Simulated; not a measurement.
# Zn2Na8P4Rh4K4In8, a composed functional: a self-consistent calculation at fixed positions

Program: an electronic-structure code (development build), plane waves with its own PAW datasets. The cell is a stack of two films. It was generated, and needn't be a real material.

## Input

Lengths are in Å, energies in eV and positions fractional. Keys for the starting density, mixing and convergence are left out.

```yaml
crystal:
  lattice:
    - [5.686594, -0.078991, -0.14973]
    - [2.390087, -4.497395, -0.079188]
    - [-0.912934, 0.136719, 34.293274]
  atoms:
    - { symbol: Zn, position: [0.55291, 0.346113, 0.021366] }
    - { symbol: Zn, position: [0.229055, 0.991049, 0.296329] }
    - { symbol: Na, position: [0.910142, 0.648237, 0.067236] }
    - { symbol: Na, position: [0.547081, 0.353379, 0.345146] }
    - { symbol: Na, position: [0.898974, 0.665076, 0.246293] }
    - { symbol: Na, position: [0.560793, 0.345756, 0.516314] }
    - { symbol: P, position: [0.569299, 0.356782, 0.09808] }
    - { symbol: P, position: [0.231902, 0.996992, 0.366103] }
    - { symbol: P, position: [0.216881, 0.040556, 0.222416] }
    - { symbol: P, position: [0.883388, 0.694862, 0.49552] }
    - { symbol: Na, position: [0.568272, 0.328625, 0.190654] }
    - { symbol: Na, position: [0.252492, 0.01398, 0.464084] }
    - { symbol: Na, position: [0.226456, 0.020195, 0.130983] }
    - { symbol: Na, position: [0.876756, 0.693954, 0.400777] }
    - { symbol: Rh, position: [0.686573, 0.3965, 0.711328] }
    - { symbol: Rh, position: [0.680986, 0.402497, 0.932492] }
    - { symbol: Rh, position: [0.847019, 0.823564, 0.598228] }
    - { symbol: Rh, position: [0.834491, 0.809626, 0.822996] }
    - { symbol: K, position: [0.128427, 0.688732, 0.708227] }
    - { symbol: K, position: [0.112404, 0.692131, 0.934552] }
    - { symbol: K, position: [0.373958, 0.558942, 0.599914] }
    - { symbol: K, position: [0.379805, 0.517926, 0.822242] }
    - { symbol: In, position: [0.563107, 0.956804, 0.755686] }
    - { symbol: In, position: [0.512046, 0.975172, 0.972935] }
    - { symbol: In, position: [0.966326, 0.270402, 0.640218] }
    - { symbol: In, position: [0.952902, 0.242295, 0.863695] }
    - { symbol: In, position: [0.979044, 0.245856, 0.55616] }
    - { symbol: In, position: [0.96825, 0.280982, 0.780463] }
    - { symbol: In, position: [0.585529, 0.953539, 0.664942] }
    - { symbol: In, position: [0.579498, 0.951446, 0.885401] }
kpoints:
  mp_grid: { grid: [4, 4, 1], shift: [0.5, 0.5, 0.5] }
magnetization:
  spin_polarized: false
scf:
  occupations: { method: fermi_dirac }
  lower_state_search: "off"
hamiltonian:
  pseudopotentials: { kind: paw }
  xc: { exchange: r2scan, correlation: pbesol }
basis:
  ecutwfc: 500
```

## Result

- Free energy: -98474.6670 eV per cell, -3282.4889 eV per atom (its zero depends on the PAW datasets)
- Energy extrapolated to zero smearing: -98474.4676 eV per cell
- Valence electrons: 324
- k-points at the start of the run: 8
- Spin: not polarised

Electrons near each atom are the smooth valence density's integral over a sphere (radii in Å: Zn 1.40, Na 1.40, P 1.39, Rh 1.40, K 1.40, In 1.40). The spheres may overlap, only waves up to 11 Å⁻¹ are summed, and the values aren't ionic charges.

| Atom | Electrons |
|---|---|
| Zn 1 | 10.99 |
| Zn 2 | 11.04 |
| Na 3 | 8.13 |
| Na 4 | 8.16 |
| Na 5 | 8.16 |
| Na 6 | 8.30 |
| P 7 | 4.16 |
| P 8 | 4.26 |
| P 9 | 4.22 |
| P 10 | 4.14 |
| Na 11 | 8.13 |
| Na 12 | 8.14 |
| Na 13 | 8.14 |
| Na 14 | 8.13 |
| Rh 15 | 16.16 |
| Rh 16 | 16.08 |
| Rh 17 | 16.15 |
| Rh 18 | 16.34 |
| K 19 | 7.96 |
| K 20 | 7.95 |
| K 21 | 7.99 |
| K 22 | 7.98 |
| In 23 | 11.45 |
| In 24 | 11.41 |
| In 25 | 11.44 |
| In 26 | 11.48 |
| In 27 | 11.41 |
| In 28 | 11.48 |
| In 29 | 11.45 |
| In 30 | 11.50 |

Long-wave Fourier components of the smooth valence density, as its integral over the cell times exp(-iG·r), in electrons:

| h k l | d, Å | Re | Im |
|---|---|---|---|
| 0 0 1 | 34.257 | 7.35 | 79.7 |
| 0 0 2 | 17.128 | -15.3 | 5.07 |
| 0 0 3 | 11.419 | 8.46 | 26.9 |
| 0 0 4 | 8.564 | -9.82 | -5.75 |
| 0 0 5 | 6.851 | 2.21 | 4.63 |
| 0 0 6 | 5.710 | -5.73 | 3.02 |
| 1 0 0 | 4.981 | -3.55 | 51.7 |
| 1 0 -1 | 4.960 | 21.4 | 4.69 |
| 1 0 1 | 4.899 | -75.6 | 17.3 |
| 0 0 7 | 4.894 | -7.57 | 4.32 |
| 1 0 -2 | 4.839 | -11.7 | 5.93 |
| 1 0 2 | 4.729 | -10.0 | -4.31 |
| 1 0 -3 | 4.639 | -18.2 | -3.81 |
| 1 1 0 | 4.601 | -1.06 | -6.81 |

This state isn't known to be the ground state.
